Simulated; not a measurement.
# SeCrO3, r2SCAN: a self-consistent calculation at fixed positions

Program: an electronic-structure code (development build), plane waves with its own PAW datasets. The cell is a known structure type with other elements put in, at an estimated volume. It was generated, and needn't be a real material.

## Input

Lengths are in Å, energies in eV and positions fractional. Keys for the starting density, mixing and convergence are left out.

```yaml
crystal:
  lattice:
    - [3.85399482, 0.0, 0.0]
    - [0.0, 3.85399482, 0.0]
    - [0.0, 0.0, 3.85399482]
  atoms:
    - { symbol: Se, position: [0.0, 0.0, 0.0] }
    - { symbol: Cr, position: [0.5, 0.5, 0.5] }
    - { symbol: O, position: [0.5, 0.5, 0.0] }
    - { symbol: O, position: [0.0, 0.5, 0.5] }
    - { symbol: O, position: [0.5, 0.0, 0.5] }
kpoints:
  mp_grid: { grid: [5, 5, 5], shift: [0.5, 0.5, 0.5] }
magnetization:
  spin_polarized: false
scf:
  occupations: { method: fermi_dirac, width: 0.0203 }
  lower_state_search: "off"
hamiltonian:
  pseudopotentials: { kind: paw }
  xc: r2scan
basis:
  ecutwfc: 500
```

## Result

- Free energy: -10561.4270 eV per cell, -2112.2854 eV per atom (its zero depends on the PAW datasets)
- Energy extrapolated to zero smearing: -10561.4230 eV per cell
- Valence electrons: 48
- k-points at the start of the run: 10
- Spin: not polarised

Electrons near each atom are the smooth valence density's integral over a sphere (radii in Å: Se 1.40, Cr 1.40, O 0.95). The spheres may overlap, only waves up to 11 Å⁻¹ are summed, and the values aren't ionic charges.

| Atom | Electrons |
|---|---|
| Se 1 | 14.43 |
| Cr 2 | 14.36 |
| O 3 | 5.59 |
| O 4 | 5.59 |
| O 5 | 5.59 |

Long-wave Fourier components of the smooth valence density, as its integral over the cell times exp(-iG·r), in electrons:

| h k l | d, Å | Re | Im |
|---|---|---|---|
| 0 0 1 | 3.854 | -3.26 | 0.00 |
| 0 1 0 | 3.854 | -3.26 | 0.00 |
| 1 0 0 | 3.854 | -3.26 | 0.00 |
| 0 1 1 | 2.725 | 14.5 | 0.00 |
| 0 1 -1 | 2.725 | 14.5 | 0.00 |
| 1 0 1 | 2.725 | 14.5 | 0.00 |
| 1 0 -1 | 2.725 | 14.5 | 0.00 |
| 1 1 0 | 2.725 | 14.5 | 0.00 |
| 1 -1 0 | 2.725 | 14.5 | 0.00 |
| 1 1 1 | 2.225 | 11.5 | 0.00 |
| 1 1 -1 | 2.225 | 11.5 | 0.00 |
| 1 -1 1 | 2.225 | 11.5 | 0.00 |
| 1 -1 -1 | 2.225 | 11.5 | 0.00 |
| 0 0 2 | 1.927 | 22.2 | 0.00 |

This state isn't known to be the ground state.
